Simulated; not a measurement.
# Pd12Sb4, a composed functional: a self-consistent calculation at fixed positions

Program: an electronic-structure code (development build), plane waves with its own PAW datasets. The cell is a slab in vacuum. It was generated, and needn't be a real material.

## Input

Lengths are in Å, energies in eV and positions fractional. Keys for the starting density, mixing and convergence are left out.

```yaml
crystal:
  lattice:
    - [7.896172, 0.0, 0.0]
    - [-0.201435, -6.2799, 0.0]
    - [0.0, 0.0, 17.56527]
  atoms:
    - { symbol: Pd, position: [0.223158, 0.012421, 0.193577] }
    - { symbol: Pd, position: [0.766203, 0.479806, 0.041336] }
    - { symbol: Pd, position: [0.222787, 0.552589, 0.11416] }
    - { symbol: Pd, position: [0.702326, 0.929526, 0.285338] }
    - { symbol: Sb, position: [0.22494, 0.8973, 0.063969] }
    - { symbol: Sb, position: [0.752921, 0.595151, 0.229538] }
    - { symbol: Sb, position: [0.230126, 0.395231, 0.249055] }
    - { symbol: Sb, position: [0.729178, 0.133568, 0.093245] }
    - { symbol: Pd, position: [0.032498, 0.198885, 0.02539] }
    - { symbol: Pd, position: [0.903319, 0.313787, 0.188104] }
    - { symbol: Pd, position: [0.404863, 0.667631, 0.277798] }
    - { symbol: Pd, position: [0.5414, 0.854409, 0.116854] }
    - { symbol: Pd, position: [0.914892, 0.823534, 0.134019] }
    - { symbol: Pd, position: [0.041146, 0.665909, 0.2781] }
    - { symbol: Pd, position: [0.562091, 0.326761, 0.186587] }
    - { symbol: Pd, position: [0.439336, 0.188056, 0.036301] }
kpoints:
  mp_grid: { grid: [3, 3, 1], shift: [0.0, 0.0, 0.0] }
magnetization:
  spin_polarized: false
scf:
  occupations: { method: fermi_dirac }
  lower_state_search: "off"
hamiltonian:
  pseudopotentials: { kind: paw }
  xc: { exchange: r2scan, correlation: pbe }
basis:
  ecutwfc: 500
```

## Result

- Free energy: -109811.0729 eV per cell, -6863.1921 eV per atom (its zero depends on the PAW datasets)
- Energy extrapolated to zero smearing: -109810.9309 eV per cell
- Valence electrons: 276
- k-points at the start of the run: 5
- Spin: not polarised

Electrons near each atom are the smooth valence density's integral over a sphere (radii in Å: Pd 1.40, Sb 1.40). The spheres may overlap, only waves up to 11 Å⁻¹ are summed, and the values aren't ionic charges.

| Atom | Electrons |
|---|---|
| Pd 1 | 17.35 |
| Pd 2 | 17.27 |
| Pd 3 | 17.37 |
| Pd 4 | 17.24 |
| Sb 5 | 13.52 |
| Sb 6 | 13.76 |
| Sb 7 | 13.60 |
| Sb 8 | 13.80 |
| Pd 9 | 17.21 |
| Pd 10 | 17.63 |
| Pd 11 | 17.45 |
| Pd 12 | 17.45 |
| Pd 13 | 17.40 |
| Pd 14 | 17.47 |
| Pd 15 | 17.53 |
| Pd 16 | 17.33 |

Long-wave Fourier components of the smooth valence density, as its integral over the cell times exp(-iG·r), in electrons:

| h k l | d, Å | Re | Im |
|---|---|---|---|
| 0 0 1 | 17.565 | 128 | -193 |
| 0 0 2 | 8.783 | -48.2 | -115 |
| 1 0 0 | 7.892 | 4.42 | 5.22 |
| 1 0 1 | 7.199 | 7.93 | 1.23 |
| 1 0 -1 | 7.199 | -0.48 | 4.53 |
| 0 1 0 | 6.280 | -4.24 | 2.21 |
| 0 1 1 | 5.913 | 30.6 | -15.1 |
| 0 1 -1 | 5.913 | -8.27 | -37.4 |
| 1 0 2 | 5.870 | 5.19 | -2.80 |
| 1 0 -2 | 5.870 | -4.73 | 0.66 |
| 0 0 3 | 5.855 | -13.8 | -4.00 |
| 0 1 2 | 5.108 | 8.54 | -46.1 |
| 0 1 -2 | 5.108 | 38.4 | -25.9 |
| 1 -1 0 | 4.993 | -16.8 | -3.54 |

This state isn't known to be the ground state.
